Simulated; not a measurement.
# F8Re2Na4, a composed functional: a self-consistent calculation at fixed positions

Program: an electronic-structure code (development build), plane waves with its own PAW datasets. The cell is a known structure type with other elements put in, then strained and with its atoms displaced. It was generated, and needn't be a real material.

## Input

Lengths are in Å, energies in eV and positions fractional. Keys for the starting density, mixing and convergence are left out.

```yaml
crystal:
  lattice:
    - [-0.041896, 4.70292, 4.586803]
    - [4.569385, 0.09733, 4.447577]
    - [4.688427, 4.682735, -0.021711]
  atoms:
    - { symbol: F, position: [0.249984, 0.261612, 0.280555] }
    - { symbol: F, position: [0.279764, 0.787351, 0.727189] }
    - { symbol: F, position: [0.286992, 0.265956, 0.697012] }
    - { symbol: F, position: [0.754402, 0.287572, 0.734053] }
    - { symbol: F, position: [0.728098, 0.259729, 0.284921] }
    - { symbol: F, position: [0.757431, 0.754435, 0.728131] }
    - { symbol: F, position: [0.27019, 0.721832, 0.244342] }
    - { symbol: F, position: [0.783453, 0.738288, 0.243614] }
    - { symbol: Re, position: [0.395308, 0.377336, 0.353252] }
    - { symbol: Re, position: [0.627433, 0.625064, 0.638409] }
    - { symbol: Na, position: [0.992257, 0.001254, 0.007475] }
    - { symbol: Na, position: [0.485486, 0.023736, 0.986019] }
    - { symbol: Na, position: [0.965161, 0.029927, 0.509822] }
    - { symbol: Na, position: [0.022837, 0.520403, 0.005552] }
kpoints:
  mp_grid: { grid: [4, 4, 4], shift: [0.5, 0.0, 0.0] }
magnetization:
  spin_polarized: false
scf:
  occupations: { method: methfessel_paxton, width: 0.0406 }
  lower_state_search: "off"
hamiltonian:
  pseudopotentials: { kind: paw }
  xc: { exchange: { b88: 0.68, rpbe: 0.32 }, correlation: pbesol }
basis:
  ecutwfc: 420
```

## Result

- Free energy: -34273.1733 eV per cell, -2448.0838 eV per atom (its zero depends on the PAW datasets)
- Energy extrapolated to zero smearing: -34273.1737 eV per cell
- Valence electrons: 122
- k-points at the start of the run: 32
- Spin: not polarised

Electrons near each atom are the smooth valence density's integral over a sphere (radii in Å: F 0.96, Re 1.40, Na 1.40). The spheres may overlap, only waves up to 11 Å⁻¹ are summed, and the values aren't ionic charges.

| Atom | Electrons |
|---|---|
| F 1 | 6.86 |
| F 2 | 6.79 |
| F 3 | 6.83 |
| F 4 | 6.89 |
| F 5 | 6.84 |
| F 6 | 6.81 |
| F 7 | 6.85 |
| F 8 | 6.74 |
| Re 9 | 15.07 |
| Re 10 | 14.53 |
| Na 11 | 8.39 |
| Na 12 | 8.30 |
| Na 13 | 8.46 |
| Na 14 | 8.38 |

Long-wave Fourier components of the smooth valence density, as its integral over the cell times exp(-iG·r), in electrons:

| h k l | d, Å | Re | Im |
|---|---|---|---|
| 1 0 0 | 5.397 | -5.26 | 1.76 |
| 0 0 1 | 5.363 | -5.94 | -0.17 |
| 1 1 1 | 5.330 | 7.85 | 1.03 |
| 0 1 0 | 5.181 | -4.60 | -1.42 |
| 0 1 1 | 4.647 | -2.04 | 8.10 |
| 1 0 1 | 4.643 | -1.08 | -4.29 |
| 1 1 0 | 4.525 | 1.40 | 3.34 |
| 1 1 2 | 3.313 | -17.4 | 3.58 |
| 1 0 -1 | 3.301 | 18.6 | -0.95 |
| 2 1 1 | 3.283 | -17.5 | 5.42 |
| 1 -1 0 | 3.256 | 17.9 | -2.50 |
| 0 1 -1 | 3.199 | 17.1 | 1.41 |
| 1 2 1 | 3.186 | -18.1 | 2.57 |
| 0 1 2 | 2.830 | 31.5 | -2.25 |

This state isn't known to be the ground state.
